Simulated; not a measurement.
# TaCuO2, PBE with spin-orbit coupling: a self-consistent calculation at fixed positions

Program: an electronic-structure code (development build), plane waves with its own PAW datasets. The cell is a known structure type with other elements put in, at an estimated volume. It was generated, and needn't be a real material.

## Input

Lengths are in Å, energies in eV and positions fractional. Keys for the starting density, mixing and convergence are left out.

```yaml
crystal:
  lattice:
    - [3.195305, 0.0, 0.0]
    - [-1.597652, 2.767219, 0.0]
    - [0.0, -1.84481, 5.922593]
  atoms:
    - { symbol: Ta, position: [0.5, 0.0, 0.5] }
    - { symbol: Cu, position: [0.0, 0.0, 0.0] }
    - { symbol: O, position: [0.119, 0.238, 0.357] }
    - { symbol: O, position: [0.881, 0.762, 0.643] }
kpoints:
  mp_grid: { grid: [7, 7, 3], shift: [0.0, 0.5, 0.5] }
magnetization:
  noncollinear: true
  spin_orbit: true
scf:
  occupations: { method: fermi_dirac }
hamiltonian:
  pseudopotentials: { kind: paw_fr }
  xc: pbe
basis:
  ecutwfc: 420
```

## Result

- Free energy: -17714.9407 eV per cell, -4428.7352 eV per atom (its zero depends on the PAW datasets)
- Energy extrapolated to zero smearing: -17714.9039 eV per cell
- Valence electrons: 44
- k-points at the start of the run: 44
- Spin: spinor wavefunctions, with every site's spin moment under 0.01 μB

Electrons near each atom are the smooth valence density's integral over a sphere (radii in Å: Ta 1.40, Cu 1.40, O 0.95). The spheres may overlap, only waves up to 11 Å⁻¹ are summed, and the values aren't ionic charges.

| Atom | Electrons |
|---|---|
| Ta 1 | 11.80 |
| Cu 2 | 18.28 |
| O 3 | 5.88 |
| O 4 | 5.88 |

Long-wave Fourier components of the smooth valence density, as its integral over the cell times exp(-iG·r), in electrons:

| h k l | d, Å | Re | Im |
|---|---|---|---|
| 0 0 1 | 5.923 | 0.22 | 0.00 |
| 0 0 2 | 2.961 | 19.0 | 0.00 |
| 1 -1 0 | 2.734 | 14.2 | 0.00 |
| 0 1 -1 | 2.734 | 14.2 | 0.00 |
| 1 0 0 | 2.734 | 14.2 | 0.00 |
| 1 -1 1 | 2.642 | 19.9 | 0.00 |
| 1 0 -1 | 2.642 | 19.9 | 0.00 |
| 0 1 0 | 2.642 | 19.9 | 0.00 |
| 0 1 -2 | 2.349 | 10.1 | 0.00 |
| 1 -1 -1 | 2.349 | 10.1 | 0.00 |
| 1 0 1 | 2.349 | 10.1 | 0.00 |
| 1 -1 2 | 2.183 | 2.41 | 0.00 |
| 1 0 -2 | 2.183 | 2.41 | 0.00 |
| 0 1 1 | 2.183 | 2.42 | 0.00 |

This state isn't known to be the ground state.
